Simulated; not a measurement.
# B4P2Hg10, PBE: a self-consistent calculation at fixed positions

Program: an electronic-structure code (development build), plane waves with its own PAW datasets. The cell is a known structure type with other elements put in, then strained and with its atoms displaced. It was generated, and needn't be a real material.

## Input

Lengths are in Å, energies in eV and positions fractional. Keys for the starting density, mixing and convergence are left out.

```yaml
crystal:
  lattice:
    - [-0.001222, 6.609913, 0.00203]
    - [6.60927, -0.001222, -0.002966]
    - [3.30682, 3.302433, -6.228252]
  atoms:
    - { symbol: B, position: [0.883963, 0.375878, 0.996335] }
    - { symbol: B, position: [0.371941, 0.160553, 0.996128] }
    - { symbol: B, position: [0.101937, 0.631109, 0.028644] }
    - { symbol: B, position: [0.597179, 0.840652, 0.015625] }
    - { symbol: P, position: [0.278135, 0.281722, 0.491691] }
    - { symbol: P, position: [0.73983, 0.759865, 0.490051] }
    - { symbol: Hg, position: [0.996476, 0.993468, 0.027283] }
    - { symbol: Hg, position: [0.490578, 0.469875, 0.9985] }
    - { symbol: Hg, position: [0.798126, 0.311709, 0.699113] }
    - { symbol: Hg, position: [0.29761, 0.458407, 0.706318] }
    - { symbol: Hg, position: [0.444545, 0.968624, 0.752328] }
    - { symbol: Hg, position: [0.995364, 0.826612, 0.689623] }
    - { symbol: Hg, position: [0.683986, 0.509075, 0.281259] }
    - { symbol: Hg, position: [0.193692, 0.688734, 0.255499] }
    - { symbol: Hg, position: [0.058926, 0.24538, 0.265225] }
    - { symbol: Hg, position: [0.54646, 0.06851, 0.257418] }
kpoints:
  mp_grid: { grid: [3, 3, 3], shift: [0.0, 0.0, 0.5] }
magnetization:
  spin_polarized: false
scf:
  occupations: { method: fermi_dirac }
  lower_state_search: "off"
hamiltonian:
  pseudopotentials: { kind: paw }
  xc: pbe
basis:
  ecutwfc: 420
```

## Result

- Free energy: -140250.7864 eV per cell, -8765.6742 eV per atom (its zero depends on the PAW datasets)
- Energy extrapolated to zero smearing: -140250.6505 eV per cell
- Valence electrons: 222
- k-points at the start of the run: 14
- Spin: not polarised

Electrons near each atom are the smooth valence density's integral over a sphere (radii in Å: B 1.15, P 1.39, Hg 1.40). The spheres may overlap, only waves up to 11 Å⁻¹ are summed, and the values aren't ionic charges.

| Atom | Electrons |
|---|---|
| B 1 | 2.39 |
| B 2 | 2.54 |
| B 3 | 2.55 |
| B 4 | 2.34 |
| P 5 | 4.56 |
| P 6 | 4.23 |
| Hg 7 | 18.70 |
| Hg 8 | 18.86 |
| Hg 9 | 18.60 |
| Hg 10 | 18.71 |
| Hg 11 | 18.66 |
| Hg 12 | 18.55 |
| Hg 13 | 18.73 |
| Hg 14 | 18.78 |
| Hg 15 | 18.76 |
| Hg 16 | 18.69 |

Long-wave Fourier components of the smooth valence density, as its integral over the cell times exp(-iG·r), in electrons:

| h k l | d, Å | Re | Im |
|---|---|---|---|
| 0 0 1 | 6.228 | 13.8 | -6.16 |
| 0 1 1 | 5.840 | 1.74 | 5.70 |
| 1 0 0 | 5.840 | -1.11 | -7.90 |
| 1 0 1 | 5.837 | -2.04 | -6.10 |
| 0 1 0 | 5.836 | -6.79 | -11.7 |
| 1 -1 0 | 4.675 | 0.92 | -7.63 |
| 1 1 1 | 4.673 | 7.27 | 3.39 |
| 1 -1 -1 | 3.740 | 17.1 | -0.01 |
| 1 1 2 | 3.738 | 36.0 | -11.1 |
| 1 1 0 | 3.737 | 25.8 | 8.03 |
| 1 -1 1 | 3.737 | 22.2 | 0.65 |
| 0 1 2 | 3.517 | 2.94 | 2.39 |
| 1 0 -1 | 3.517 | -7.83 | -1.60 |
| 1 0 2 | 3.515 | 0.69 | -9.41 |

This state isn't known to be the ground state.
